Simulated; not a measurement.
# Ag10Lu2, PBE: a self-consistent calculation at fixed positions

Program: an electronic-structure code (development build), plane waves with its own PAW datasets. The cell is a known structure type with other elements put in, then strained and with its atoms displaced. It was generated, and needn't be a real material.

## Input

Lengths are in Å, energies in eV and positions fractional. Keys for the starting density, mixing and convergence are left out.

```yaml
crystal:
  lattice:
    - [6.114476, 0.042138, -0.010943]
    - [-3.020746, 4.981688, 0.094323]
    - [-0.018074, 0.169466, 9.424053]
  atoms:
    - { symbol: Ag, position: [0.307367, 0.631017, 0.648736] }
    - { symbol: Ag, position: [0.698799, 0.373772, 0.096135] }
    - { symbol: Ag, position: [0.121757, 0.800682, 0.955989] }
    - { symbol: Ag, position: [0.35527, 0.172954, 0.487242] }
    - { symbol: Ag, position: [0.205685, 0.366238, 0.950518] }
    - { symbol: Ag, position: [0.834113, 0.107619, 0.469767] }
    - { symbol: Ag, position: [0.665305, 0.821832, 0.952675] }
    - { symbol: Ag, position: [0.752077, 0.671615, 0.45359] }
    - { symbol: Ag, position: [0.997221, 0.957879, 0.222632] }
    - { symbol: Ag, position: [0.022656, 0.070047, 0.689018] }
    - { symbol: Lu, position: [0.341483, 0.695238, 0.262808] }
    - { symbol: Lu, position: [0.648134, 0.276936, 0.751761] }
kpoints:
  mp_grid: { grid: [4, 4, 2], shift: [0.5, 0.0, 0.0] }
magnetization:
  spin_polarized: false
scf:
  occupations: { method: fermi_dirac }
  lower_state_search: "off"
hamiltonian:
  pseudopotentials: { kind: paw }
  xc: pbe
basis:
  ecutwfc: 420
```

## Result

- Free energy: -105368.1020 eV per cell, -8780.6752 eV per atom (its zero depends on the PAW datasets)
- Energy extrapolated to zero smearing: -105368.0206 eV per cell
- Valence electrons: 240
- k-points at the start of the run: 16
- Spin: not polarised

Electrons near each atom are the smooth valence density's integral over a sphere (radii in Å: Ag 1.40, Lu 1.40). The spheres may overlap, only waves up to 11 Å⁻¹ are summed, and the values aren't ionic charges.

| Atom | Electrons |
|---|---|
| Ag 1 | 17.87 |
| Ag 2 | 17.88 |
| Ag 3 | 17.97 |
| Ag 4 | 18.04 |
| Ag 5 | 17.97 |
| Ag 6 | 18.26 |
| Ag 7 | 17.97 |
| Ag 8 | 18.21 |
| Ag 9 | 17.99 |
| Ag 10 | 18.17 |
| Lu 11 | 22.54 |
| Lu 12 | 22.59 |

Long-wave Fourier components of the smooth valence density, as its integral over the cell times exp(-iG·r), in electrons:

| h k l | d, Å | Re | Im |
|---|---|---|---|
| 0 0 1 | 9.419 | -2.37 | 9.06 |
| 1 0 0 | 5.250 | 3.70 | 2.04 |
| 1 -1 0 | 5.183 | 18.5 | 8.44 |
| 0 1 0 | 5.000 | 11.1 | 4.41 |
| 0 0 2 | 4.710 | 16.8 | 0.99 |
| 1 0 1 | 4.616 | 4.77 | -7.07 |
| 1 -1 -1 | 4.584 | -10.7 | -0.67 |
| 1 0 -1 | 4.556 | 7.09 | -1.96 |
| 1 -1 1 | 4.500 | -12.2 | -11.1 |
| 0 1 1 | 4.483 | 14.5 | 11.0 |
| 0 1 -1 | 4.352 | -45.6 | 13.4 |
| 1 0 2 | 3.533 | -1.83 | 10.6 |
| 1 -1 -2 | 3.525 | 28.6 | -14.3 |
| 0 1 2 | 3.491 | -15.4 | 4.13 |

This state isn't known to be the ground state.
